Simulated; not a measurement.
# MgSbSn6, a composed functional: a self-consistent calculation at fixed positions

Program: an electronic-structure code (development build), plane waves with its own PAW datasets. The cell is a known structure type with other elements put in, at an estimated volume. It was generated, and needn't be a real material.

## Input

Lengths are in Å, energies in eV and positions fractional. Keys for the starting density, mixing and convergence are left out.

```yaml
crystal:
  lattice:
    - [4.443121, 2.565239, 3.095873]
    - [-4.443121, 2.565239, 3.095873]
    - [0.0, -5.130478, 3.095873]
  atoms:
    - { symbol: Mg, position: [0.5, 0.5, 0.5] }
    - { symbol: Sb, position: [0.0, 0.0, 0.0] }
    - { symbol: Sn, position: [0.1993, 0.2839, 0.9179] }
    - { symbol: Sn, position: [0.9179, 0.1993, 0.2839] }
    - { symbol: Sn, position: [0.2839, 0.9179, 0.1993] }
    - { symbol: Sn, position: [0.8007, 0.7161, 0.0821] }
    - { symbol: Sn, position: [0.0821, 0.8007, 0.7161] }
    - { symbol: Sn, position: [0.7161, 0.0821, 0.8007] }
kpoints:
  mp_grid: { grid: [3, 3, 3], shift: [0.5, 0.5, 0.5] }
magnetization:
  spin_polarized: false
scf:
  occupations: { method: fermi_dirac }
  lower_state_search: "off"
hamiltonian:
  pseudopotentials: { kind: paw }
  xc: { exchange: r2scan, correlation: pbe }
basis:
  ecutwfc: 500
```

## Result

- Free energy: -44620.6424 eV per cell, -5577.5803 eV per atom (its zero depends on the PAW datasets)
- Energy extrapolated to zero smearing: -44620.5843 eV per cell
- Valence electrons: 109
- k-points at the start of the run: 6
- Spin: not polarised

Electrons near each atom are the smooth valence density's integral over a sphere (radii in Å: Mg 1.40, Sb 1.40, Sn 1.40). The spheres may overlap, only waves up to 11 Å⁻¹ are summed, and the values aren't ionic charges.

| Atom | Electrons |
|---|---|
| Mg 1 | 8.53 |
| Sb 2 | 16.26 |
| Sn 3 | 12.79 |
| Sn 4 | 12.79 |
| Sn 5 | 12.79 |
| Sn 6 | 12.79 |
| Sn 7 | 12.79 |
| Sn 8 | 12.79 |

Long-wave Fourier components of the smooth valence density, as its integral over the cell times exp(-iG·r), in electrons:

| h k l | d, Å | Re | Im |
|---|---|---|---|
| 0 1 0 | 5.926 | 27.0 | 0.00 |
| 1 0 0 | 5.926 | 27.0 | 0.00 |
| 0 0 1 | 5.926 | 27.0 | 0.00 |
| 0 1 -1 | 4.443 | 19.4 | 0.00 |
| 1 0 -1 | 4.443 | 19.4 | 0.00 |
| 1 -1 0 | 4.443 | 19.4 | 0.00 |
| 1 1 0 | 3.976 | 19.3 | 0.00 |
| 0 1 1 | 3.976 | 19.3 | 0.00 |
| 1 0 1 | 3.976 | 19.3 | 0.00 |
| 1 1 -1 | 3.555 | 13.4 | 0.00 |
| 1 -1 1 | 3.555 | 13.4 | 0.00 |
| 1 -1 -1 | 3.555 | 13.4 | 0.00 |
| 1 1 1 | 3.096 | -38.5 | 0.00 |
| 0 2 0 | 2.963 | -3.51 | 0.00 |

This state isn't known to be the ground state.
